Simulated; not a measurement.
# O6Ga2Sn2, r2SCAN: a self-consistent calculation at fixed positions

Program: an electronic-structure code (development build), plane waves with its own PAW datasets. The cell is a known structure type with other elements put in, at an estimated volume, with no exact symmetry. It was generated, and needn't be a real material.

## Input

Lengths are in Å, energies in eV and positions fractional. Keys for the starting density, mixing and convergence are left out.

```yaml
crystal:
  lattice:
    - [1.61330766, 2.88200174, 0.01240337]
    - [-1.69471603, 2.92900314, 0.02909586]
    - [-0.06071486, 0.08714405, 12.18092973]
  atoms:
    - { symbol: O, position: [0.332692, 0.304388, 0.084246] }
    - { symbol: O, position: [0.7137, 0.630619, 0.59761] }
    - { symbol: O, position: [0.360234, 0.377862, 0.409436] }
    - { symbol: O, position: [0.528059, 0.710119, 0.906792] }
    - { symbol: O, position: [0.024293, 0.958811, 0.244592] }
    - { symbol: O, position: [0.975351, 0.028502, 0.748776] }
    - { symbol: Ga, position: [0.277801, 0.336377, 0.27945] }
    - { symbol: Ga, position: [0.648094, 0.638014, 0.749764] }
    - { symbol: Sn, position: [0.053655, 0.971965, 0.02925] }
    - { symbol: Sn, position: [0.931912, 0.998301, 0.515961] }
kpoints:
  mp_grid: { grid: [6, 6, 2], shift: [0.5, 0.0, 0.5] }
magnetization:
  spin_polarized: false
scf:
  occupations: { method: fermi_dirac, width: 0.0681 }
  lower_state_search: "off"
hamiltonian:
  pseudopotentials: { kind: paw }
  xc: r2scan
basis:
  ecutwfc: 500
```

## Result

- Free energy: -23066.6123 eV per cell, -2306.6612 eV per atom (its zero depends on the PAW datasets)
- Energy extrapolated to zero smearing: -23066.5899 eV per cell
- Valence electrons: 90
- k-points at the start of the run: 36
- Spin: not polarised

Electrons near each atom are the smooth valence density's integral over a sphere (radii in Å: O 0.95, Ga 1.40, Sn 1.40). The spheres may overlap, only waves up to 11 Å⁻¹ are summed, and the values aren't ionic charges.

| Atom | Electrons |
|---|---|
| O 1 | 5.84 |
| O 2 | 5.86 |
| O 3 | 5.92 |
| O 4 | 5.71 |
| O 5 | 5.77 |
| O 6 | 5.84 |
| Ga 7 | 13.48 |
| Ga 8 | 13.24 |
| Sn 9 | 12.61 |
| Sn 10 | 12.51 |

Long-wave Fourier components of the smooth valence density, as its integral over the cell times exp(-iG·r), in electrons:

| h k l | d, Å | Re | Im |
|---|---|---|---|
| 0 0 1 | 12.180 | -2.12 | -0.33 |
| 0 0 2 | 6.090 | -1.69 | -2.69 |
| 0 0 3 | 4.060 | 4.96 | -4.00 |
| 0 0 4 | 3.045 | 26.3 | -13.9 |
| 0 1 0 | 2.909 | 5.39 | 1.23 |
| 1 1 0 | 2.904 | 9.88 | -0.71 |
| 1 0 0 | 2.840 | 6.09 | -3.11 |
| 0 1 1 | 2.840 | -16.2 | 0.96 |
| 1 1 1 | 2.834 | 24.6 | -2.63 |
| 0 1 -1 | 2.820 | 23.3 | 4.14 |
| 1 1 -1 | 2.816 | -20.8 | -11.0 |
| 1 0 -1 | 2.767 | 22.1 | -2.56 |
| 1 0 1 | 2.765 | -25.6 | -11.7 |
| 0 1 2 | 2.641 | 13.4 | -4.98 |

This state isn't known to be the ground state.
